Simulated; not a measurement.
# C2Cl6F6Si2, PBE: a self-consistent calculation at fixed positions

Program: an electronic-structure code (development build), plane waves with its own PAW datasets. The cell is strained, with displaced atoms. It was generated, and needn't be a real material.

## Input

Lengths are in Å, energies in eV and positions fractional. Keys for the starting density, mixing and convergence are left out.

```yaml
crystal:
  lattice:
    - [5.747684, 4.739498, 0.038374]
    - [5.796516, -4.800097, -0.077691]
    - [0.31397, -0.078478, -6.29443]
  atoms:
    - { symbol: C, position: [0.353318, 0.346016, 0.239561] }
    - { symbol: C, position: [0.643787, 0.64644, 0.759523] }
    - { symbol: Cl, position: [0.299077, 0.944862, 0.194959] }
    - { symbol: Cl, position: [0.057366, 0.692369, 0.804031] }
    - { symbol: Cl, position: [0.697851, 0.055254, 0.80285] }
    - { symbol: Cl, position: [0.944855, 0.306469, 0.188994] }
    - { symbol: F, position: [0.3741, 0.367929, 0.024718] }
    - { symbol: F, position: [0.637939, 0.627596, 0.971803] }
    - { symbol: Cl, position: [0.169328, 0.175228, 0.640428] }
    - { symbol: Cl, position: [0.826867, 0.831502, 0.354864] }
    - { symbol: Si, position: [0.187048, 0.190379, 0.315803] }
    - { symbol: Si, position: [0.80971, 0.803396, 0.687342] }
    - { symbol: F, position: [0.521651, 0.294307, 0.315013] }
    - { symbol: F, position: [0.708309, 0.474156, 0.689386] }
    - { symbol: F, position: [0.477533, 0.711556, 0.686487] }
    - { symbol: F, position: [0.289311, 0.517131, 0.312177] }
kpoints:
  mp_grid: { grid: [3, 3, 3], shift: [0.0, 0.0, 0.5] }
magnetization:
  spin_polarized: false
scf:
  occupations: { method: fermi_dirac }
  lower_state_search: "off"
hamiltonian:
  pseudopotentials: { kind: paw }
  xc: pbe
basis:
  ecutwfc: 420
```

## Result

- Free energy: -13106.3188 eV per cell, -819.1449 eV per atom (its zero depends on the PAW datasets)
- Energy extrapolated to zero smearing: -13106.3188 eV per cell
- Valence electrons: 100
- k-points at the start of the run: 14
- Spin: not polarised

Electrons near each atom are the smooth valence density's integral over a sphere (radii in Å: C 1.06, Cl 1.28, F 0.96, Si 1.40). The spheres may overlap, only waves up to 11 Å⁻¹ are summed, and the values aren't ionic charges.

| Atom | Electrons |
|---|---|
| C 1 | 5.44 |
| C 2 | 5.55 |
| Cl 3 | 6.27 |
| Cl 4 | 6.29 |
| Cl 5 | 6.25 |
| Cl 6 | 6.30 |
| F 7 | 6.83 |
| F 8 | 6.86 |
| Cl 9 | 6.28 |
| Cl 10 | 6.25 |
| Si 11 | 4.44 |
| Si 12 | 4.31 |
| F 13 | 6.86 |
| F 14 | 6.80 |
| F 15 | 6.86 |
| F 16 | 6.81 |

Long-wave Fourier components of the smooth valence density, as its integral over the cell times exp(-iG·r), in electrons:

| h k l | d, Å | Re | Im |
|---|---|---|---|
| 0 1 0 | 7.381 | -14.6 | -0.64 |
| 1 0 0 | 7.316 | -13.9 | 0.23 |
| 0 0 1 | 6.292 | 1.69 | 0.18 |
| 1 1 0 | 5.764 | -2.83 | 0.05 |
| 0 1 1 | 4.918 | -23.0 | -0.32 |
| 1 0 1 | 4.806 | -22.4 | 0.19 |
| 1 -1 0 | 4.769 | 23.0 | -0.43 |
| 1 0 -1 | 4.735 | 14.6 | 0.63 |
| 0 1 -1 | 4.668 | 13.7 | 0.29 |
| 1 1 1 | 4.367 | 13.7 | -0.04 |
| 1 1 -1 | 4.142 | -13.9 | -0.41 |
| 1 -1 -1 | 3.846 | 0.28 | -0.11 |
| 1 -1 1 | 3.757 | -0.05 | -1.28 |
| 0 2 0 | 3.691 | -8.22 | 0.96 |

This state isn't known to be the ground state.
